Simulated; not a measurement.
# CeNi3O, PBE: a self-consistent calculation at fixed positions

Program: an electronic-structure code (development build), plane waves with its own PAW datasets. The cell is a crystal's, with a point defect. It was generated, and needn't be a real material.

## Input

Lengths are in Å, energies in eV and positions fractional. Keys for the starting density, mixing and convergence are left out.

```yaml
crystal:
  lattice:
    - [4.173306, 3.8e-05, 0.007819]
    - [3.8e-05, 4.194608, 0.008407]
    - [0.007819, 0.008407, 4.165342]
  atoms:
    - { symbol: Ce, position: [0.002856, 0.007246, 0.98844] }
    - { symbol: Ni, position: [0.99249, 0.487153, 0.505261] }
    - { symbol: Ni, position: [0.513535, 0.991815, 0.496756] }
    - { symbol: Ni, position: [0.488932, 0.508196, 0.012595] }
    - { symbol: O, position: [0.563616, 0.547873, 0.593639] }
kpoints:
  mp_grid: { grid: [4, 4, 4], shift: [0.0, 0.5, 0.5] }
magnetization:
  spin_polarized: false
scf:
  occupations: { method: fermi_dirac }
  lower_state_search: "off"
hamiltonian:
  pseudopotentials: { kind: paw }
  xc: pbe
basis:
  ecutwfc: 420
```

## Result

- Free energy: -24661.0070 eV per cell, -4932.2014 eV per atom (its zero depends on the PAW datasets)
- Energy extrapolated to zero smearing: -24660.8915 eV per cell
- Valence electrons: 72
- k-points at the start of the run: 32
- Spin: not polarised

Electrons near each atom are the smooth valence density's integral over a sphere (radii in Å: Ce 1.40, Ni 1.38, O 0.95). The spheres may overlap, only waves up to 11 Å⁻¹ are summed, and the values aren't ionic charges.

| Atom | Electrons |
|---|---|
| Ce 1 | 9.40 |
| Ni 2 | 17.78 |
| Ni 3 | 17.66 |
| Ni 4 | 17.92 |
| O 5 | 5.68 |

Long-wave Fourier components of the smooth valence density, as its integral over the cell times exp(-iG·r), in electrons:

| h k l | d, Å | Re | Im |
|---|---|---|---|
| 0 1 0 | 4.195 | -13.1 | 1.47 |
| 1 0 0 | 4.173 | -12.9 | 2.76 |
| 0 0 1 | 4.165 | -12.6 | 2.24 |
| 0 1 1 | 2.962 | -6.26 | -1.78 |
| 1 1 0 | 2.958 | -5.71 | -4.08 |
| 1 -1 0 | 2.958 | -4.81 | 3.65 |
| 1 0 1 | 2.954 | -6.77 | -4.28 |
| 0 1 -1 | 2.950 | -5.12 | 1.45 |
| 1 0 -1 | 2.943 | -4.82 | -4.11 |
| 1 1 1 | 2.418 | 37.9 | 3.90 |
| 1 -1 -1 | 2.412 | 35.3 | -1.39 |
| 1 -1 1 | 2.412 | 36.0 | 0.97 |
| 1 1 -1 | 2.406 | 35.0 | 2.49 |
| 0 2 0 | 2.097 | 36.8 | -0.18 |

This state isn't known to be the ground state.
